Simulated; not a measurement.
# Y4Cu3ZnMg2, a composed functional: a self-consistent calculation at fixed positions

Program: an electronic-structure code (development build), plane waves with its own PAW datasets. The cell is a crystal's, with a point defect. It was generated, and needn't be a real material.

## Input

Lengths are in Å, energies in eV and positions fractional. Keys for the starting density, mixing and convergence are left out.

```yaml
crystal:
  lattice:
    - [7.595835, 0.001047, -0.009859]
    - [0.001047, 7.586885, 0.018164]
    - [-0.004836, 0.00891, 3.718944]
  atoms:
    - { symbol: "Y", position: [0.173923, 0.667449, 0.495585] }
    - { symbol: "Y", position: [0.336929, 0.171568, 0.503374] }
    - { symbol: "Y", position: [0.840518, 0.34023, 0.472843] }
    - { symbol: "Y", position: [0.661558, 0.81072, 0.51248] }
    - { symbol: Cu, position: [0.386439, 0.875642, 0.024051] }
    - { symbol: Zn, position: [0.130133, 0.359385, 0.979156] }
    - { symbol: Cu, position: [0.616019, 0.120096, 0.004471] }
    - { symbol: Cu, position: [0.895853, 0.617063, 0.982597] }
    - { symbol: Mg, position: [0.006204, 0.0081, 0.032464] }
    - { symbol: Mg, position: [0.496037, 0.492949, 0.030062] }
kpoints:
  mp_grid: { grid: [3, 3, 5], shift: [0.5, 0.0, 0.5] }
magnetization:
  spin_polarized: false
scf:
  occupations: { method: fermi_dirac, width: 0.0482 }
  lower_state_search: "off"
hamiltonian:
  pseudopotentials: { kind: paw }
  xc: { exchange: r2scan, correlation: pbe }
basis:
  ecutwfc: 500
```

## Result

- Free energy: -42508.4601 eV per cell, -4250.8460 eV per atom (its zero depends on the PAW datasets)
- Energy extrapolated to zero smearing: -42508.4288 eV per cell
- Valence electrons: 133
- k-points at the start of the run: 23
- Spin: not polarised

Electrons near each atom are the smooth valence density's integral over a sphere (radii in Å: Y 1.40, Cu 1.40, Zn 1.40, Mg 1.40). The spheres may overlap, only waves up to 11 Å⁻¹ are summed, and the values aren't ionic charges.

| Atom | Electrons |
|---|---|
| Y 1 | 8.82 |
| Y 2 | 8.86 |
| Y 3 | 8.83 |
| Y 4 | 8.80 |
| Cu 5 | 18.64 |
| Zn 6 | 11.52 |
| Cu 7 | 18.57 |
| Cu 8 | 18.63 |
| Mg 9 | 8.93 |
| Mg 10 | 8.98 |

Long-wave Fourier components of the smooth valence density, as its integral over the cell times exp(-iG·r), in electrons:

| h k l | d, Å | Re | Im |
|---|---|---|---|
| 1 0 0 | 7.596 | -5.63 | 1.94 |
| 0 1 0 | 7.587 | 3.70 | 3.61 |
| 1 1 0 | 5.369 | -21.9 | -1.07 |
| 1 -1 0 | 5.367 | -26.5 | -6.02 |
| 2 0 0 | 3.798 | 10.8 | 6.21 |
| 0 2 0 | 3.793 | 1.91 | -7.29 |
| 0 0 1 | 3.719 | 46.2 | -3.56 |
| 2 1 0 | 3.397 | -18.9 | -4.63 |
| 2 -1 0 | 3.396 | 20.8 | -8.42 |
| 1 2 0 | 3.394 | 19.7 | -4.65 |
| 1 -2 0 | 3.393 | -18.9 | 8.75 |
| 0 1 1 | 3.346 | 5.98 | -0.88 |
| 1 0 -1 | 3.344 | -3.36 | -0.21 |
| 1 0 1 | 3.337 | -5.50 | 6.16 |

This state isn't known to be the ground state.
